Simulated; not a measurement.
# Ba2P2Ag2, PBE: a self-consistent calculation at fixed positions

Program: an electronic-structure code (development build), plane waves with its own PAW datasets. The cell is strained, with displaced atoms. It was generated, and needn't be a real material.

## Input

Lengths are in Å, energies in eV and positions fractional. Keys for the starting density, mixing and convergence are left out.

```yaml
crystal:
  lattice:
    - [2.163512, 3.762008, -0.045064]
    - [-2.213216, 3.790705, -0.021887]
    - [-0.045509, -0.075898, 8.762933]
  atoms:
    - { symbol: Ba, position: [0.991868, 0.021533, 0.019386] }
    - { symbol: Ba, position: [0.034334, 0.993525, 0.505363] }
    - { symbol: P, position: [0.347404, 0.361081, 0.285984] }
    - { symbol: P, position: [0.69982, 0.740336, 0.741186] }
    - { symbol: Ag, position: [0.374892, 0.330469, 0.726899] }
    - { symbol: Ag, position: [0.666506, 0.701692, 0.249697] }
kpoints:
  mp_grid: { grid: [5, 5, 2], shift: [0.5, 0.5, 0.5] }
magnetization:
  spin_polarized: false
scf:
  occupations: { method: fermi_dirac }
  lower_state_search: "off"
hamiltonian:
  pseudopotentials: { kind: paw }
  xc: pbe
basis:
  ecutwfc: 420
```

## Result

- Free energy: -28595.1844 eV per cell, -4765.8641 eV per atom (its zero depends on the PAW datasets)
- Energy extrapolated to zero smearing: -28595.1769 eV per cell
- Valence electrons: 68
- k-points at the start of the run: 25
- Spin: not polarised

Electrons near each atom are the smooth valence density's integral over a sphere (radii in Å: Ba 1.40, P 1.39, Ag 1.40). The spheres may overlap, only waves up to 11 Å⁻¹ are summed, and the values aren't ionic charges.

| Atom | Electrons |
|---|---|
| Ba 1 | 7.40 |
| Ba 2 | 7.48 |
| P 3 | 4.58 |
| P 4 | 4.67 |
| Ag 5 | 18.30 |
| Ag 6 | 18.24 |

Long-wave Fourier components of the smooth valence density, as the integral over the cell of the density times exp(-iG·r), in electrons:

| h k l | d, Å | Re | Im |
|---|---|---|---|
| 0 0 1 | 8.761 | -3.95 | -0.81 |
| 0 0 2 | 4.381 | -25.2 | -5.23 |
| 0 1 0 | 3.808 | -3.51 | 1.37 |
| 1 1 0 | 3.776 | -7.41 | 3.64 |
| 1 0 0 | 3.765 | -10.3 | 1.87 |
| 0 1 1 | 3.493 | 22.2 | -0.15 |
| 0 1 -1 | 3.492 | -19.7 | 2.84 |
| 1 1 -1 | 3.490 | 21.1 | -5.60 |
| 1 0 -1 | 3.482 | -15.7 | 5.49 |
| 1 1 1 | 3.445 | -19.4 | 1.51 |
| 1 0 1 | 3.437 | 19.2 | 0.40 |
| 0 0 3 | 2.921 | 6.13 | 0.02 |
| 1 1 -2 | 2.885 | 17.2 | -3.93 |
| 1 0 -2 | 2.881 | 23.6 | -4.34 |

This state isn't known to be the ground state.
